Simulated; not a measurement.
# PdLi2Ge, PBE0: a self-consistent calculation at fixed positions

Program: an electronic-structure code (development build), plane waves with its own PAW datasets. The cell is a known structure type with other elements put in, at an estimated volume. It was generated, and needn't be a real material.

## Input

Lengths are in Å, energies in eV and positions fractional. Keys for the starting density, mixing and convergence are left out.

```yaml
crystal:
  lattice:
    - [0.0, 2.98901611, 2.98901611]
    - [2.98901611, 0.0, 2.98901611]
    - [2.98901611, 2.98901611, 0.0]
  atoms:
    - { symbol: Pd, position: [0.75, 0.75, 0.75], spin: 1.0 }
    - { symbol: Li, position: [0.5, 0.5, 0.5] }
    - { symbol: Ge, position: [0.0, 0.0, 0.0] }
    - { symbol: Li, position: [0.25, 0.25, 0.25] }
kpoints:
  mp_grid: { grid: [3, 3, 3], shift: [0, 0, 0] }
magnetization:
  spin_polarized: true
scf:
  occupations: { method: cold, width: 0.0144 }
hamiltonian:
  pseudopotentials: { kind: paw }
  xc: pbe0
basis:
  ecutwfc: 420
```

## Result

The hybrid ran on the mesh above. Its free energy and density were then corrected to a 5×5×5 mesh, by adding the change that a PBE run showed between the two meshes.

- Free energy: -11682.4123 eV per cell, -2920.6031 eV per atom (its zero depends on the PAW datasets)
- Valence electrons: 38
- Spin: collinear
- Total spin moment of the cell: about 0.1 μB

Electrons near each atom are the smooth valence density's integral over a sphere (radii in Å: Pd 1.40, Li 1.40, Ge 1.40). The spheres may overlap, only waves up to 11 Å⁻¹ are summed, and the values aren't ionic charges. The spin moments are the program's own, from other spheres that don't overlap.

| Atom | Electrons | Spin moment, μB |
|---|---|---|
| Pd 1 | 17.52 | 0.06 |
| Li 2 | 3.04 | 0.02 |
| Ge 3 | 13.09 | 0.06 |
| Li 4 | 3.09 | 0.02 |

Long-wave Fourier components of the smooth valence density, as the integral over the cell of the density times exp(-iG·r), in electrons:

| h k l | d, Å | Re | Im |
|---|---|---|---|
| 0 0 1 | 3.451 | 8.36 | 10.9 |
| 0 1 0 | 3.451 | 8.36 | 10.9 |
| 1 0 0 | 3.451 | 8.36 | 10.9 |
| 1 1 1 | 3.451 | 8.36 | -10.9 |
| 0 1 1 | 2.989 | -2.02 | 0.00 |
| 1 0 1 | 2.989 | -2.01 | 0.00 |
| 1 1 0 | 2.989 | -2.01 | 0.00 |
| 1 2 1 | 2.114 | 18.6 | 0.00 |
| 2 1 1 | 2.114 | 18.6 | 0.00 |
| 0 1 -1 | 2.114 | 18.6 | 0.00 |
| 1 0 -1 | 2.114 | 18.6 | 0.00 |
| 1 1 2 | 2.114 | 18.6 | 0.00 |
| 1 -1 0 | 2.114 | 18.6 | 0.00 |
| 0 1 2 | 1.802 | 5.26 | -4.80 |

This state isn't known to be the ground state. The atoms' spin moments are those before the correction to the finer mesh.
